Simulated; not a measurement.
# Gd6Co4, PBE: a self-consistent calculation at fixed positions

Program: an electronic-structure code (development build), plane waves with its own PAW datasets. The cell is a known structure type with other elements put in, then strained and with its atoms displaced. It was generated, and needn't be a real material.

## Input

Lengths are in Å, energies in eV and positions fractional. Keys for the starting density, mixing and convergence are left out.

```yaml
crystal:
  lattice:
    - [0.016419, 3.725503, -0.043947]
    - [6.55253, -1.833876, 0.121479]
    - [2.916612, 0.117319, -9.043538]
  atoms:
    - { symbol: Gd, position: [0.324312, 0.719908, 0.984507] }
    - { symbol: Gd, position: [0.62295, 0.248522, 0.002534] }
    - { symbol: Gd, position: [0.349178, 0.698314, 0.382418] }
    - { symbol: Gd, position: [0.627102, 0.299677, 0.610641] }
    - { symbol: Gd, position: [0.102232, 0.209214, 0.315113] }
    - { symbol: Gd, position: [0.932559, 0.803423, 0.68612] }
    - { symbol: Co, position: [0.04011, 0.093166, 0.841868] }
    - { symbol: Co, position: [0.001926, 0.936881, 0.140453] }
    - { symbol: Co, position: [0.229024, 0.449563, 0.766003] }
    - { symbol: Co, position: [0.766299, 0.521578, 0.242087] }
kpoints:
  mp_grid: { grid: [5, 3, 2], shift: [0.0, 0.5, 0.5] }
magnetization:
  spin_polarized: false
scf:
  occupations: { method: fermi_dirac }
  lower_state_search: "off"
hamiltonian:
  pseudopotentials: { kind: paw }
  xc: pbe
basis:
  ecutwfc: 420
```

## Result

- Free energy: -76456.7301 eV per cell, -7645.6730 eV per atom (its zero depends on the PAW datasets)
- Energy extrapolated to zero smearing: -76454.3366 eV per cell
- Valence electrons: 176
- k-points at the start of the run: 15
- Spin: not polarised

Electrons near each atom are the smooth valence density's integral over a sphere (radii in Å: Gd 1.40, Co 1.39). The spheres may overlap, only waves up to 11 Å⁻¹ are summed, and the values aren't ionic charges.

| Atom | Electrons |
|---|---|
| Gd 1 | 15.94 |
| Gd 2 | 15.99 |
| Gd 3 | 15.94 |
| Gd 4 | 15.97 |
| Gd 5 | 16.01 |
| Gd 6 | 15.94 |
| Co 7 | 16.77 |
| Co 8 | 16.58 |
| Co 9 | 16.76 |
| Co 10 | 16.64 |

Long-wave Fourier components of the smooth valence density, as its integral over the cell times exp(-iG·r), in electrons:

| h k l | d, Å | Re | Im |
|---|---|---|---|
| 0 0 1 | 9.085 | 16.8 | 1.87 |
| 0 1 0 | 6.275 | -6.41 | -6.15 |
| 0 1 1 | 6.057 | 24.6 | 0.66 |
| 0 1 -1 | 4.575 | 4.98 | -2.30 |
| 0 0 2 | 4.542 | -26.2 | 3.06 |
| 0 1 2 | 4.330 | 16.0 | -1.70 |
| 1 0 0 | 3.572 | 21.3 | -9.29 |
| 1 -1 0 | 3.569 | 15.5 | -4.52 |
| 1 0 1 | 3.451 | 13.6 | -2.26 |
| 1 -1 -1 | 3.393 | 7.93 | -2.70 |
| 0 2 1 | 3.276 | -4.13 | -9.73 |
| 1 -1 1 | 3.256 | -7.71 | 2.23 |
| 0 1 -2 | 3.255 | 6.49 | 7.22 |
| 1 0 -1 | 3.211 | -2.29 | -4.34 |

This state isn't known to be the ground state.
